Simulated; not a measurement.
# PrTe2S4, a composed functional: a self-consistent calculation at fixed positions

Program: an electronic-structure code (development build), plane waves with its own PAW datasets. The cell is a crystal's, with a point defect. It was generated, and needn't be a real material.

## Input

Lengths are in Å, energies in eV and positions fractional. Keys for the starting density, mixing and convergence are left out.

```yaml
crystal:
  lattice:
    - [5.944576, 3.271641, -0.213148]
    - [-2.057577, 3.403366, 0.074055]
    - [-2.280215, 1.161134, 7.805212]
  atoms:
    - { symbol: Pr, position: [0.217222, 0.189175, 0.490489] }
    - { symbol: Te, position: [0.985312, 0.00398, 0.987474] }
    - { symbol: Te, position: [0.480831, 0.539611, 0.990316] }
    - { symbol: S, position: [0.108368, 0.569122, 0.804674] }
    - { symbol: S, position: [0.601869, 0.094657, 0.790617] }
    - { symbol: S, position: [0.381814, 0.940226, 0.178328] }
    - { symbol: S, position: [0.869474, 0.389952, 0.197327] }
kpoints:
  mp_grid: { grid: [3, 5, 3], shift: [0.0, 0.0, 0.0] }
magnetization:
  spin_polarized: false
scf:
  occupations: { method: fermi_dirac }
  lower_state_search: "off"
hamiltonian:
  pseudopotentials: { kind: paw }
  xc: { exchange: { pbe: 0.71, rpw86: 0.29 }, correlation: pbe }
basis:
  ecutwfc: 420
```

## Result

- Free energy: -24566.0855 eV per cell, -3509.4408 eV per atom (its zero depends on the PAW datasets)
- Energy extrapolated to zero smearing: -24565.7378 eV per cell
- Valence electrons: 69
- k-points at the start of the run: 23
- Spin: not polarised

Electrons near each atom are the smooth valence density's integral over a sphere (radii in Å: Pr 1.40, Te 1.40, S 1.32). The spheres may overlap, only waves up to 11 Å⁻¹ are summed, and the values aren't ionic charges.

| Atom | Electrons |
|---|---|
| Pr 1 | 10.32 |
| Te 2 | 13.91 |
| Te 3 | 13.95 |
| S 4 | 5.28 |
| S 5 | 5.23 |
| S 6 | 5.25 |
| S 7 | 5.20 |

Long-wave Fourier components of the smooth valence density, as its integral over the cell times exp(-iG·r), in electrons:

| h k l | d, Å | Re | Im |
|---|---|---|---|
| 0 0 1 | 7.718 | 25.0 | 1.66 |
| 1 0 0 | 6.644 | 1.77 | -10.5 |
| 1 0 -1 | 5.627 | -2.05 | 8.61 |
| 1 0 1 | 4.598 | -1.98 | 7.44 |
| 0 1 1 | 3.879 | -3.24 | 8.58 |
| 0 0 2 | 3.859 | 18.1 | 2.98 |
| 0 1 0 | 3.815 | 3.37 | -5.80 |
| 1 0 -2 | 3.674 | 0.60 | -9.40 |
| 1 -1 -1 | 3.478 | 11.9 | 5.04 |
| 1 1 0 | 3.334 | 10.8 | -4.34 |
| 2 0 0 | 3.322 | 15.3 | 1.75 |
| 2 0 -1 | 3.303 | 15.3 | 4.30 |
| 1 -1 0 | 3.284 | 13.6 | 3.05 |
| 1 1 1 | 3.234 | 12.9 | 3.17 |

This state isn't known to be the ground state.
